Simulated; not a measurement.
# Si4N6Na2, a composed functional: a self-consistent calculation at fixed positions

Program: an electronic-structure code (development build), plane waves with its own PAW datasets. The cell is strained, with displaced atoms. It was generated, and needn't be a real material.

## Input

Lengths are in Å, energies in eV and positions fractional. Keys for the starting density, mixing and convergence are left out.

```yaml
crystal:
  lattice:
    - [4.817217, 2.780338, 0.014885]
    - [4.799402, -2.749681, 0.014499]
    - [-0.015139, -0.000342, -4.82548]
  atoms:
    - { symbol: Si, position: [0.027975, 0.320837, 0.991563] }
    - { symbol: Si, position: [0.991659, 0.665792, 0.493113] }
    - { symbol: Si, position: [0.695019, 0.984667, 0.959958] }
    - { symbol: Si, position: [0.348313, 0.031666, 0.495018] }
    - { symbol: "N", position: [0.066841, 0.366172, 0.651714] }
    - { symbol: "N", position: [0.941012, 0.6199, 0.134755] }
    - { symbol: "N", position: [0.63399, 0.927678, 0.630097] }
    - { symbol: "N", position: [0.364732, 0.065523, 0.12803] }
    - { symbol: "N", position: [0.211973, 0.800717, 0.532512] }
    - { symbol: "N", position: [0.79836, 0.20584, 0.031339] }
    - { symbol: Na, position: [0.336966, 0.664039, 0.016968] }
    - { symbol: Na, position: [0.65711, 0.357142, 0.516428] }
kpoints:
  mp_grid: { grid: [4, 4, 4], shift: [0.5, 0.0, 0.0] }
magnetization:
  spin_polarized: false
scf:
  occupations: { method: fermi_dirac }
  lower_state_search: "off"
hamiltonian:
  pseudopotentials: { kind: paw }
  xc:
    exchange: { pbe: { weight: 1.0, kappa: 0.964, mu: 0.2713 } }
    correlation: pbesol
basis:
  ecutwfc: 420
```

## Result

- Free energy: -7924.1127 eV per cell, -660.3427 eV per atom (its zero depends on the PAW datasets)
- Energy extrapolated to zero smearing: -7924.1127 eV per cell
- Valence electrons: 64
- k-points at the start of the run: 32
- Spin: not polarised

Electrons near each atom are the smooth valence density's integral over a sphere (radii in Å: Si 1.40, N 1.02, Na 1.40). The spheres may overlap, only waves up to 11 Å⁻¹ are summed, and the values aren't ionic charges.

| Atom | Electrons |
|---|---|
| Si 1 | 6.10 |
| Si 2 | 5.37 |
| Si 3 | 5.45 |
| Si 4 | 5.77 |
| N 5 | 5.38 |
| N 6 | 5.31 |
| N 7 | 5.50 |
| N 8 | 5.23 |
| N 9 | 5.11 |
| N 10 | 5.27 |
| Na 11 | 8.50 |
| Na 12 | 8.47 |

Long-wave Fourier components of the smooth valence density, as the integral over the cell of the density times exp(-iG·r), in electrons:

| h k l | d, Å | Re | Im |
|---|---|---|---|
| 0 0 1 | 4.825 | 0.40 | 0.81 |
| 1 1 0 | 4.808 | 3.14 | -1.06 |
| 1 0 0 | 4.807 | -1.14 | -0.51 |
| 0 1 0 | 4.781 | -1.96 | 0.14 |
| 1 1 -1 | 3.417 | 0.08 | 0.80 |
| 1 0 -1 | 3.411 | 3.07 | -4.58 |
| 0 1 -1 | 3.401 | -1.43 | 3.08 |
| 1 0 1 | 3.400 | -0.82 | -4.58 |
| 1 1 1 | 3.396 | 0.11 | 0.02 |
| 0 1 1 | 3.391 | 2.16 | 3.58 |
| 2 1 0 | 2.781 | -11.0 | 0.45 |
| 1 2 0 | 2.765 | -11.4 | 0.82 |
| 1 -1 0 | 2.765 | -16.3 | 0.06 |
| 2 1 -1 | 2.415 | -4.71 | -2.21 |

This state isn't known to be the ground state.
